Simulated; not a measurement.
# Pr2Co2AlC, PBE +U: a self-consistent calculation at fixed positions

Program: an electronic-structure code (development build), plane waves with its own PAW datasets. The cell is a known structure type with other elements put in, at an estimated volume. It was generated, and needn't be a real material.

## Input

Lengths are in Å, energies in eV and positions fractional. Keys for the starting density, mixing and convergence are left out.

```yaml
crystal:
  lattice:
    - [-2.06521764, 3.01882806, 4.48720079]
    - [4.13043528, 0.0, 0.0]
    - [2.06521764, 3.01882806, -4.48720079]
  atoms:
    - { symbol: Pr, position: [0.18923, 0.68923, 0.81077], spin: 2.0 }
    - { symbol: Pr, position: [0.81077, 0.31077, 0.18923], spin: 2.0 }
    - { symbol: Co, position: [0.29332, 0.0, 0.29332], spin: 3.0 }
    - { symbol: Co, position: [0.70668, 0.0, 0.70668], spin: 3.0 }
    - { symbol: Al, position: [0.5, 0.5, 0.5] }
    - { symbol: C, position: [0.0, 0.0, 0.0] }
kpoints:
  mp_grid: { grid: [4, 5, 4], shift: [0.5, 0.5, 0.5] }
magnetization:
  spin_polarized: true
scf:
  occupations: { method: gaussian, width: 0.0678 }
hamiltonian:
  pseudopotentials: { kind: paw }
  xc: pbe
  hubbard:
    projectors: all-electron-ortho-atomic
    sites:
      - { species: Co, l: d, u_eff: 6.94 }
      - { species: Pr, l: f, u_eff: 2.88 }
basis:
  ecutwfc: 420
```

## Result

- Free energy: -24902.4708 eV per cell, -4150.4118 eV per atom (its zero depends on the PAW datasets)
- Energy extrapolated to zero smearing: -24902.4659 eV per cell
- Valence electrons: 67
- k-points at the start of the run: 40 (the crystal's symmetry wasn't imposed)
- Spin: collinear
- Total spin moment of the cell: about 8.0 μB

Electrons near each atom are the smooth valence density's integral over a sphere (radii in Å: Pr 1.40, Co 1.39, Al 1.40, C 1.06). The spheres may overlap, only waves up to 11 Å⁻¹ are summed, and the values aren't ionic charges. The spin moments are the program's own, from other spheres that don't overlap.

| Atom | Electrons | Spin moment, μB |
|---|---|---|
| Pr 1 | 10.45 | 2.01 |
| Pr 2 | 10.45 | 2.01 |
| Co 3 | 17.14 | 1.60 |
| Co 4 | 17.14 | 1.60 |
| Al 5 | 2.34 | -0.06 |
| C 6 | 4.05 | -0.11 |

Long-wave Fourier components of the smooth valence density, as its integral over the cell times exp(-iG·r), in electrons:

| h k l | d, Å | Re | Im |
|---|---|---|---|
| 0 0 1 | 5.010 | 0.39 | 0.00 |
| 1 0 0 | 5.010 | 0.39 | 0.00 |
| 1 0 -1 | 4.487 | 21.9 | 0.00 |
| 0 1 0 | 3.752 | 24.2 | 0.03 |
| 1 -1 -1 | 3.752 | 24.2 | -0.03 |
| 0 1 1 | 3.409 | -16.8 | 0.01 |
| 1 -1 0 | 3.409 | -16.8 | -0.01 |
| 1 0 1 | 3.019 | -7.18 | 0.00 |
| 0 1 -1 | 2.715 | 2.90 | 0.01 |
| 1 1 0 | 2.715 | 2.90 | 0.01 |
| 1 -1 -2 | 2.715 | 2.90 | -0.01 |
| 2 -1 -1 | 2.715 | 2.90 | -0.01 |
| 1 0 -2 | 2.680 | -13.1 | 0.00 |
| 2 0 -1 | 2.680 | -13.1 | 0.00 |

A later search on this cell and these settings reached a lower state, so the state above isn't the ground state. An open f shell has many self-consistent states, and a run often ends in a higher one.
